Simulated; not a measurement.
# C4Zn2N4B, revPBE: a self-consistent calculation at fixed positions

Program: an electronic-structure code (development build), plane waves with its own PAW datasets. The cell is a crystal's, with a point defect. It was generated, and needn't be a real material.

## Input

Lengths are in Å, energies in eV and positions fractional. Keys for the starting density, mixing and convergence are left out.

```yaml
crystal:
  lattice:
    - [6.06508, 0.004881, -0.00402]
    - [0.004881, 6.03817, 0.004734]
    - [-0.00402, 0.004734, 5.939422]
  atoms:
    - { symbol: C, position: [0.190443, 0.203163, 0.183172] }
    - { symbol: C, position: [0.184461, 0.804901, 0.808443] }
    - { symbol: C, position: [0.810584, 0.812889, 0.196925] }
    - { symbol: C, position: [0.807651, 0.18474, 0.806579] }
    - { symbol: Zn, position: [0.997955, 0.000915, 0.002288] }
    - { symbol: Zn, position: [0.501122, 0.500738, 0.488045] }
    - { symbol: "N", position: [0.309608, 0.305891, 0.314644] }
    - { symbol: "N", position: [0.302808, 0.693208, 0.700419] }
    - { symbol: "N", position: [0.696426, 0.702475, 0.291696] }
    - { symbol: "N", position: [0.692076, 0.295073, 0.708406] }
    - { symbol: B, position: [0.056913, 0.512588, 0.02283] }
kpoints:
  mp_grid: { grid: [3, 3, 3], shift: [0.0, 0.0, 0.5] }
magnetization:
  spin_polarized: false
scf:
  occupations: { method: fermi_dirac }
  lower_state_search: "off"
hamiltonian:
  pseudopotentials: { kind: paw }
  xc: revpbe
basis:
  ecutwfc: 420
```

## Result

- Free energy: -9342.3672 eV per cell, -849.3061 eV per atom (its zero depends on the PAW datasets)
- Energy extrapolated to zero smearing: -9342.3024 eV per cell
- Valence electrons: 63
- k-points at the start of the run: 14
- Spin: not polarised

Electrons near each atom are the smooth valence density's integral over a sphere (radii in Å: C 1.06, Zn 1.40, N 1.02, B 1.15). The spheres may overlap, only waves up to 11 Å⁻¹ are summed, and the values aren't ionic charges.

| Atom | Electrons |
|---|---|
| C 1 | 4.34 |
| C 2 | 4.55 |
| C 3 | 4.79 |
| C 4 | 4.74 |
| Zn 5 | 11.96 |
| Zn 6 | 11.41 |
| N 7 | 5.21 |
| N 8 | 5.29 |
| N 9 | 5.46 |
| N 10 | 5.41 |
| B 11 | 2.01 |

Long-wave Fourier components of the smooth valence density, as its integral over the cell times exp(-iG·r), in electrons:

| h k l | d, Å | Re | Im |
|---|---|---|---|
| 1 0 0 | 6.065 | 1.21 | -0.55 |
| 0 1 0 | 6.038 | -3.05 | 0.10 |
| 0 0 1 | 5.939 | 1.88 | -1.07 |
| 1 1 0 | 4.283 | 21.2 | 2.06 |
| 1 -1 0 | 4.276 | 21.1 | 1.16 |
| 1 0 -1 | 4.246 | 24.4 | -0.48 |
| 1 0 1 | 4.241 | 24.7 | 0.33 |
| 0 1 1 | 4.238 | 21.2 | 1.21 |
| 0 1 -1 | 4.231 | 20.3 | -0.82 |
| 1 1 1 | 3.474 | -1.14 | 20.8 |
| 1 -1 -1 | 3.473 | -1.68 | 22.1 |
| 1 1 -1 | 3.473 | -0.85 | -20.2 |
| 1 -1 1 | 3.467 | -1.29 | -21.0 |
| 2 0 0 | 3.033 | 1.09 | -0.83 |

This state isn't known to be the ground state.
